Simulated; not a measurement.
# Sb4O10, PBEsol: a self-consistent calculation at fixed positions

Program: an electronic-structure code (development build), plane waves with its own PAW datasets. The cell is a crystal's, with a point defect. It was generated, and needn't be a real material.

## Input

Lengths are in Å, energies in eV and positions fractional. Keys for the starting density, mixing and convergence are left out.

```yaml
crystal:
  lattice:
    - [0.019407, 4.86394, 0.031965]
    - [6.411928, -2.406309, 0.024195]
    - [1.290963, -0.029905, -5.494974]
  atoms:
    - { symbol: Sb, position: [0.383088, 0.271549, 0.715379] }
    - { symbol: Sb, position: [0.103534, 0.72383, 0.776141] }
    - { symbol: O, position: [0.632865, 0.737103, 0.277475] }
    - { symbol: Sb, position: [0.901175, 0.27197, 0.221321] }
    - { symbol: Sb, position: [0.390526, 0.600682, 0.629987] }
    - { symbol: O, position: [0.806028, 0.400075, 0.872958] }
    - { symbol: O, position: [0.611146, 0.398065, 0.391068] }
    - { symbol: O, position: [0.204233, 0.591526, 0.130544] }
    - { symbol: O, position: [0.787928, 0.789851, 0.954026] }
    - { symbol: O, position: [0.997802, 0.200668, 0.557162] }
    - { symbol: O, position: [0.17677, 0.206876, 0.053389] }
    - { symbol: O, position: [0.986112, 0.798422, 0.443394] }
    - { symbol: O, position: [0.433409, 0.997853, 0.748874] }
    - { symbol: O, position: [0.594011, 0.000857, 0.265977] }
kpoints:
  mp_grid: { grid: [4, 3, 3], shift: [0.5, 0.0, 0.5] }
magnetization:
  spin_polarized: false
scf:
  occupations: { method: fermi_dirac }
  lower_state_search: "off"
hamiltonian:
  pseudopotentials: { kind: paw }
  xc: pbesol
basis:
  ecutwfc: 420
```

## Result

- Free energy: -31212.4241 eV per cell, -2229.4589 eV per atom (its zero depends on the PAW datasets)
- Energy extrapolated to zero smearing: -31212.3494 eV per cell
- Valence electrons: 120
- k-points at the start of the run: 18
- Spin: not polarised

Electrons near each atom are the smooth valence density's integral over a sphere (radii in Å: Sb 1.40, O 0.95). The spheres may overlap, only waves up to 11 Å⁻¹ are summed, and the values aren't ionic charges.

| Atom | Electrons |
|---|---|
| Sb 1 | 13.99 |
| Sb 2 | 14.08 |
| O 3 | 5.21 |
| Sb 4 | 13.86 |
| Sb 5 | 13.83 |
| O 6 | 5.68 |
| O 7 | 5.59 |
| O 8 | 5.54 |
| O 9 | 5.41 |
| O 10 | 5.69 |
| O 11 | 5.73 |
| O 12 | 5.46 |
| O 13 | 5.70 |
| O 14 | 5.49 |

Long-wave Fourier components of the smooth valence density, as its integral over the cell times exp(-iG·r), in electrons:

| h k l | d, Å | Re | Im |
|---|---|---|---|
| 0 1 0 | 6.260 | -12.5 | -3.21 |
| 0 0 1 | 5.503 | -4.78 | 11.9 |
| 0 1 1 | 4.682 | -6.03 | -6.21 |
| 1 0 0 | 4.550 | 1.81 | -6.44 |
| 1 -1 0 | 4.517 | -2.89 | 4.64 |
| 0 1 -1 | 3.740 | 9.32 | 3.92 |
| 1 -1 -1 | 3.661 | -24.6 | -4.50 |
| 1 0 1 | 3.631 | 33.1 | -5.73 |
| 1 0 -1 | 3.394 | -13.1 | 10.1 |
| 1 -1 1 | 3.343 | 11.9 | 2.23 |
| 1 1 0 | 3.184 | 3.86 | 4.45 |
| 1 -2 0 | 3.151 | -3.18 | 0.37 |
| 0 2 0 | 3.130 | -28.7 | -3.02 |
| 0 2 1 | 3.026 | 3.32 | -0.95 |

This state isn't known to be the ground state.
